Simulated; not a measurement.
# CePd3Sb, PBE: a self-consistent calculation at fixed positions

Program: an electronic-structure code (development build), plane waves with its own PAW datasets. The cell is a known structure type with other elements put in, then strained and with its atoms displaced. It was generated, and needn't be a real material.

## Input

Lengths are in Å, energies in eV and positions fractional. Keys for the starting density, mixing and convergence are left out.

```yaml
crystal:
  lattice:
    - [4.527681, -0.004718, -0.014779]
    - [-0.004718, 4.487587, -0.034605]
    - [-0.014779, -0.034605, 4.451511]
  atoms:
    - { symbol: Ce, position: [0.990455, 0.986805, 0.02087] }
    - { symbol: Pd, position: [0.986715, 0.507991, 0.499331] }
    - { symbol: Pd, position: [0.491353, 0.989991, 0.511444] }
    - { symbol: Pd, position: [0.486207, 0.498908, 0.013525] }
    - { symbol: Sb, position: [0.497801, 0.500609, 0.49613] }
kpoints:
  mp_grid: { grid: [4, 4, 4], shift: [0.0, 0.0, 0.5] }
magnetization:
  spin_polarized: false
scf:
  occupations: { method: fermi_dirac }
  lower_state_search: "off"
hamiltonian:
  pseudopotentials: { kind: paw }
  xc: pbe
basis:
  ecutwfc: 420
```

## Result

- Free energy: -33975.5136 eV per cell, -6795.1027 eV per atom (its zero depends on the PAW datasets)
- Energy extrapolated to zero smearing: -33975.3529 eV per cell
- Valence electrons: 81
- k-points at the start of the run: 32
- Spin: not polarised

Electrons near each atom are the smooth valence density's integral over a sphere (radii in Å: Ce 1.40, Pd 1.40, Sb 1.40). The spheres may overlap, only waves up to 11 Å⁻¹ are summed, and the values aren't ionic charges.

| Atom | Electrons |
|---|---|
| Ce 1 | 9.26 |
| Pd 2 | 17.86 |
| Pd 3 | 17.90 |
| Pd 4 | 17.95 |
| Sb 5 | 14.86 |

Long-wave Fourier components of the smooth valence density, as its integral over the cell times exp(-iG·r), in electrons:

| h k l | d, Å | Re | Im |
|---|---|---|---|
| 1 0 0 | 4.528 | -18.7 | -0.55 |
| 0 1 0 | 4.487 | -18.7 | 2.24 |
| 0 0 1 | 4.451 | -18.7 | -1.53 |
| 1 -1 0 | 3.191 | 2.15 | -0.52 |
| 0 1 -1 | 3.185 | 2.10 | -2.64 |
| 1 0 -1 | 3.185 | 2.11 | -0.69 |
| 1 1 0 | 3.184 | 2.05 | 0.10 |
| 1 0 1 | 3.164 | 2.06 | -1.31 |
| 0 1 1 | 3.136 | 1.99 | 0.46 |
| 1 1 -1 | 2.609 | 26.0 | 5.15 |
| 1 -1 1 | 2.601 | 26.3 | -0.34 |
| 1 -1 -1 | 2.585 | 26.0 | 4.07 |
| 1 1 1 | 2.571 | 26.1 | 0.70 |
| 2 0 0 | 2.264 | 35.2 | 4.41 |

This state isn't known to be the ground state.
